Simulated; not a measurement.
# Bi, r2SCAN: a self-consistent calculation at fixed positions

Program: an electronic-structure code (development build), plane waves with its own PAW datasets. The system is an isolated atom, molecule or cluster in a periodic box.

## Input

Lengths are in Å, energies in eV and positions fractional. Keys for the starting density, mixing and convergence are left out.

```yaml
crystal:
  lattice:
    - [10.307904, 0.0, 0.0]
    - [0.0, 11.020114, 0.0]
    - [0.0, 0.0, 9.99515]
  atoms:
    - { symbol: Bi, position: [0.717756, 0.791086, 0.319667] }
kpoints:
  mp_grid: { grid: [1, 1, 1], shift: [0.0, 0.0, 0.0] }
magnetization:
  spin_polarized: false
scf:
  occupations: { method: gaussian, width: 0.1546 }
  lower_state_search: "off"
hamiltonian:
  pseudopotentials: { kind: paw }
  xc: r2scan
basis:
  ecutwfc: 500
```

## Result

- Free energy: -12407.0360 eV per cell, -12407.0360 eV per atom (its zero depends on the PAW datasets)
- Energy extrapolated to zero smearing: -12406.9051 eV per cell
- Valence electrons: 15
- k-points at the start of the run: 1
- Spin: not polarised

Electrons near each atom are the smooth valence density's integral over a sphere (radii in Å: Bi 1.40). The spheres may overlap, only waves up to 11 Å⁻¹ are summed, and the values aren't ionic charges.

| Atom | Electrons |
|---|---|
| Bi 1 | 12.64 |

Long-wave Fourier components of the smooth valence density, as its integral over the cell times exp(-iG·r), in electrons:

| h k l | d, Å | Re | Im |
|---|---|---|---|
| 0 1 0 | 11.020 | 3.61 | 13.7 |
| 1 0 0 | 10.308 | -2.82 | 13.7 |
| 0 0 1 | 9.995 | -5.92 | -12.6 |
| 1 1 0 | 7.528 | -13.2 | 0.73 |
| 1 -1 0 | 7.528 | 11.9 | 5.89 |
| 0 1 1 | 7.404 | 10.1 | -8.46 |
| 0 1 -1 | 7.404 | -13.0 | -2.36 |
| 1 0 1 | 7.176 | 12.7 | -3.05 |
| 1 0 -1 | 7.176 | -10.5 | -7.82 |
| 1 1 1 | 6.013 | 5.88 | 10.9 |
| 1 1 -1 | 6.013 | 4.63 | -11.5 |
| 1 -1 1 | 6.013 | 0.29 | -12.4 |
| 1 -1 -1 | 6.013 | -9.71 | 7.73 |
| 0 2 0 | 5.510 | -10.4 | 5.92 |

This state isn't known to be the ground state.
